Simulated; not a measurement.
# Hg10Pd2, BLYP: a self-consistent calculation at fixed positions

Program: an electronic-structure code (development build), plane waves with its own PAW datasets. The cell is a known structure type with other elements put in, at an estimated volume. It was generated, and needn't be a real material.

## Input

Lengths are in Å, energies in eV and positions fractional. Keys for the starting density, mixing and convergence are left out.

```yaml
crystal:
  lattice:
    - [3.660587, 6.340322, 0.0]
    - [-3.660587, 6.340322, 0.0]
    - [0.0, 0.0, 7.829453]
  atoms:
    - { symbol: Hg, position: [0.3333, 0.3334, 0.542] }
    - { symbol: Hg, position: [0.6666, 0.6667, 0.042] }
    - { symbol: Hg, position: [0.3333, 0.3334, 0.958] }
    - { symbol: Hg, position: [0.6667, 0.6667, 0.458] }
    - { symbol: Pd, position: [0.3333, 0.3334, 0.25] }
    - { symbol: Pd, position: [0.6666, 0.6667, 0.75] }
    - { symbol: Hg, position: [0.157, 0.157, 0.25] }
    - { symbol: Hg, position: [0.843, 0.314, 0.75] }
    - { symbol: Hg, position: [0.686, 0.157, 0.25] }
    - { symbol: Hg, position: [0.843, 0.843, 0.75] }
    - { symbol: Hg, position: [0.157, 0.686, 0.25] }
    - { symbol: Hg, position: [0.314, 0.843, 0.75] }
kpoints:
  mp_grid: { grid: [3, 3, 3], shift: [0.0, 0.0, 0.0] }
magnetization:
  spin_polarized: false
scf:
  occupations: { method: fermi_dirac }
  lower_state_search: "off"
hamiltonian:
  pseudopotentials: { kind: paw }
  xc: blyp
basis:
  ecutwfc: 420
```

## Result

- Free energy: -152372.5640 eV per cell, -12697.7137 eV per atom (its zero depends on the PAW datasets)
- Energy extrapolated to zero smearing: -152372.4920 eV per cell
- Valence electrons: 236
- k-points at the start of the run: 14
- Spin: not polarised

Electrons near each atom are the smooth valence density's integral over a sphere (radii in Å: Hg 1.40, Pd 1.40). The spheres may overlap, only waves up to 11 Å⁻¹ are summed, and the values aren't ionic charges.

| Atom | Electrons |
|---|---|
| Hg 1 | 18.73 |
| Hg 2 | 18.73 |
| Hg 3 | 18.73 |
| Hg 4 | 18.73 |
| Pd 5 | 18.69 |
| Pd 6 | 18.69 |
| Hg 7 | 18.77 |
| Hg 8 | 18.77 |
| Hg 9 | 18.77 |
| Hg 10 | 18.77 |
| Hg 11 | 18.77 |
| Hg 12 | 18.77 |

Long-wave Fourier components of the smooth valence density, as its integral over the cell times exp(-iG·r), in electrons:

| h k l | d, Å | Re | Im |
|---|---|---|---|
| 0 1 0 | 6.340 | -26.4 | 0.02 |
| 1 0 0 | 6.340 | -26.4 | -0.01 |
| 1 1 0 | 6.340 | -26.4 | 0.01 |
| 0 1 1 | 4.927 | -36.1 | 0.00 |
| 0 1 -1 | 4.927 | 36.1 | 0.00 |
| 1 0 1 | 4.927 | -36.1 | -0.01 |
| 1 0 -1 | 4.927 | 36.1 | 0.00 |
| 1 1 1 | 4.927 | 36.1 | 0.00 |
| 1 1 -1 | 4.927 | -36.1 | -0.01 |
| 0 0 2 | 3.915 | -65.9 | 0.00 |
| 1 -1 0 | 3.661 | 56.5 | 0.04 |
| 1 2 0 | 3.661 | 56.5 | -0.04 |
| 2 1 0 | 3.661 | 56.5 | 0.01 |
| 0 1 2 | 3.331 | -30.1 | 0.00 |

This state isn't known to be the ground state.
